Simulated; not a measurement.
# O8Fe2H2, r2SCAN: a self-consistent calculation at fixed positions

Program: an electronic-structure code (development build), plane waves with its own PAW datasets. The cell is a known structure type with other elements put in, at an estimated volume. It was generated, and needn't be a real material.

## Input

Lengths are in Å, energies in eV and positions fractional. Keys for the starting density, mixing and convergence are left out.

```yaml
crystal:
  lattice:
    - [4.18630829, 0.0, 0.0]
    - [0.0, 5.00522172, 0.0]
    - [-0.11116069, 0.0, 4.46824142]
  atoms:
    - { symbol: O, position: [0.23977, 0.11908, 0.59863] }
    - { symbol: O, position: [0.76023, 0.11908, 0.90137] }
    - { symbol: O, position: [0.76023, 0.88092, 0.40137] }
    - { symbol: O, position: [0.23977, 0.88092, 0.09863] }
    - { symbol: O, position: [0.28482, 0.39701, 0.06319] }
    - { symbol: O, position: [0.71518, 0.39701, 0.43681] }
    - { symbol: O, position: [0.71518, 0.60299, 0.93681] }
    - { symbol: O, position: [0.28482, 0.60299, 0.56319] }
    - { symbol: Fe, position: [0.5, 0.67397, 0.25] }
    - { symbol: Fe, position: [0.5, 0.32603, 0.75] }
    - { symbol: H, position: [0.0, 0.17845, 0.25] }
    - { symbol: H, position: [0.0, 0.82155, 0.75] }
kpoints:
  mp_grid: { grid: [4, 4, 4], shift: [0.0, 0.5, 0.0] }
magnetization:
  spin_polarized: false
scf:
  occupations: { method: fermi_dirac }
  lower_state_search: "off"
hamiltonian:
  pseudopotentials: { kind: paw }
  xc: r2scan
basis:
  ecutwfc: 500
```

## Result

- Free energy: -13530.5208 eV per cell, -1127.5434 eV per atom (its zero depends on the PAW datasets)
- Energy extrapolated to zero smearing: -13530.4237 eV per cell
- Valence electrons: 82
- k-points at the start of the run: 20
- Spin: not polarised

Electrons near each atom are the smooth valence density's integral over a sphere (radii in Å: O 0.95, Fe 1.40, H 0.66). The spheres may overlap, only waves up to 11 Å⁻¹ are summed, and the values aren't ionic charges.

| Atom | Electrons |
|---|---|
| O 1 | 5.57 |
| O 2 | 5.57 |
| O 3 | 5.57 |
| O 4 | 5.57 |
| O 5 | 5.68 |
| O 6 | 5.68 |
| O 7 | 5.68 |
| O 8 | 5.68 |
| Fe 9 | 19.48 |
| Fe 10 | 19.48 |
| H 11 | 0.31 |
| H 12 | 0.31 |

Long-wave Fourier components of the smooth valence density, as its integral over the cell times exp(-iG·r), in electrons:

| h k l | d, Å | Re | Im |
|---|---|---|---|
| 0 1 0 | 5.005 | -13.4 | 0.00 |
| 1 0 0 | 4.185 | -27.8 | 0.00 |
| 0 1 1 | 3.333 | 23.0 | 0.00 |
| 0 1 -1 | 3.333 | -23.0 | 0.00 |
| 1 1 0 | 3.211 | 15.0 | 0.00 |
| 1 -1 0 | 3.211 | 15.0 | 0.00 |
| 1 1 -1 | 2.631 | 17.8 | 0.00 |
| 1 -1 -1 | 2.631 | -17.8 | 0.00 |
| 1 1 1 | 2.584 | -17.5 | 0.00 |
| 1 -1 1 | 2.584 | 17.5 | 0.00 |
| 0 2 0 | 2.503 | -6.71 | 0.00 |
| 0 0 2 | 2.234 | -4.76 | 0.00 |
| 0 2 1 | 2.183 | -2.45 | 0.00 |
| 0 2 -1 | 2.183 | 2.45 | 0.00 |

This state isn't known to be the ground state.
